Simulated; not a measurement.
# S3Ga3Sm3, a composed functional: a self-consistent calculation at fixed positions

Program: an electronic-structure code (development build), plane waves with its own PAW datasets. The cell is a known structure type with other elements put in, then strained and with its atoms displaced. It was generated, and needn't be a real material.

## Input

Lengths are in Å, energies in eV and positions fractional. Keys for the starting density, mixing and convergence are left out.

```yaml
crystal:
  lattice:
    - [3.895589, 6.705055, -0.001712]
    - [-3.894308, 6.704315, -0.108424]
    - [0.064742, -0.038578, 4.541735]
  atoms:
    - { symbol: S, position: [0.245584, 0.757996, 0.498159] }
    - { symbol: S, position: [0.754348, 0.006517, 0.516479] }
    - { symbol: S, position: [0.997525, 0.244022, 0.489223] }
    - { symbol: Ga, position: [0.999561, 0.003096, 0.005503] }
    - { symbol: Ga, position: [0.330376, 0.332995, 0.497094] }
    - { symbol: Ga, position: [0.664211, 0.662352, 0.500914] }
    - { symbol: Sm, position: [0.577851, 0.420673, 0.998651] }
    - { symbol: Sm, position: [0.425694, 0.000889, 0.001092] }
    - { symbol: Sm, position: [0.998097, 0.573988, 0.987258] }
kpoints:
  mp_grid: { grid: [3, 3, 4], shift: [0.5, 0.5, 0.0] }
magnetization:
  spin_polarized: false
scf:
  occupations: { method: fermi_dirac }
  lower_state_search: standard
hamiltonian:
  pseudopotentials: { kind: paw }
  xc: { exchange: r2scan, correlation: pbesol }
basis:
  ecutwfc: 500
```

## Result

- Free energy: -38910.3983 eV per cell, -4323.3776 eV per atom (its zero depends on the PAW datasets)
- Energy extrapolated to zero smearing: -38910.2222 eV per cell
- Valence electrons: 105
- k-points at the start of the run: 19
- Spin: not polarised

Electrons near each atom are the smooth valence density's integral over a sphere (radii in Å: S 1.32, Ga 1.40, Sm 1.40). The spheres may overlap, only waves up to 11 Å⁻¹ are summed, and the values aren't ionic charges.

| Atom | Electrons |
|---|---|
| S 1 | 5.16 |
| S 2 | 5.17 |
| S 3 | 5.17 |
| Ga 4 | 11.66 |
| Ga 5 | 11.86 |
| Ga 6 | 11.86 |
| Sm 7 | 13.63 |
| Sm 8 | 13.63 |
| Sm 9 | 13.63 |

Long-wave Fourier components of the smooth valence density, as its integral over the cell times exp(-iG·r), in electrons:

| h k l | d, Å | Re | Im |
|---|---|---|---|
| 1 0 0 | 6.736 | -5.26 | 0.35 |
| 0 1 0 | 6.732 | -5.33 | -1.11 |
| 1 1 0 | 6.704 | -4.97 | -0.66 |
| 0 0 1 | 4.540 | 11.4 | 0.56 |
| 1 -1 0 | 3.894 | 14.3 | -11.1 |
| 2 1 0 | 3.877 | 15.0 | 11.6 |
| 1 2 0 | 3.875 | 15.7 | -10.5 |
| 0 1 -1 | 3.822 | 9.05 | 0.53 |
| 1 0 1 | 3.792 | 7.35 | 0.80 |
| 1 1 -1 | 3.789 | 8.36 | 1.16 |
| 1 0 -1 | 3.737 | 8.80 | 0.18 |
| 1 1 1 | 3.730 | 6.73 | -0.67 |
| 0 1 1 | 3.708 | 7.60 | -1.10 |
| 2 0 0 | 3.368 | 17.2 | -0.21 |

This state isn't known to be the ground state.
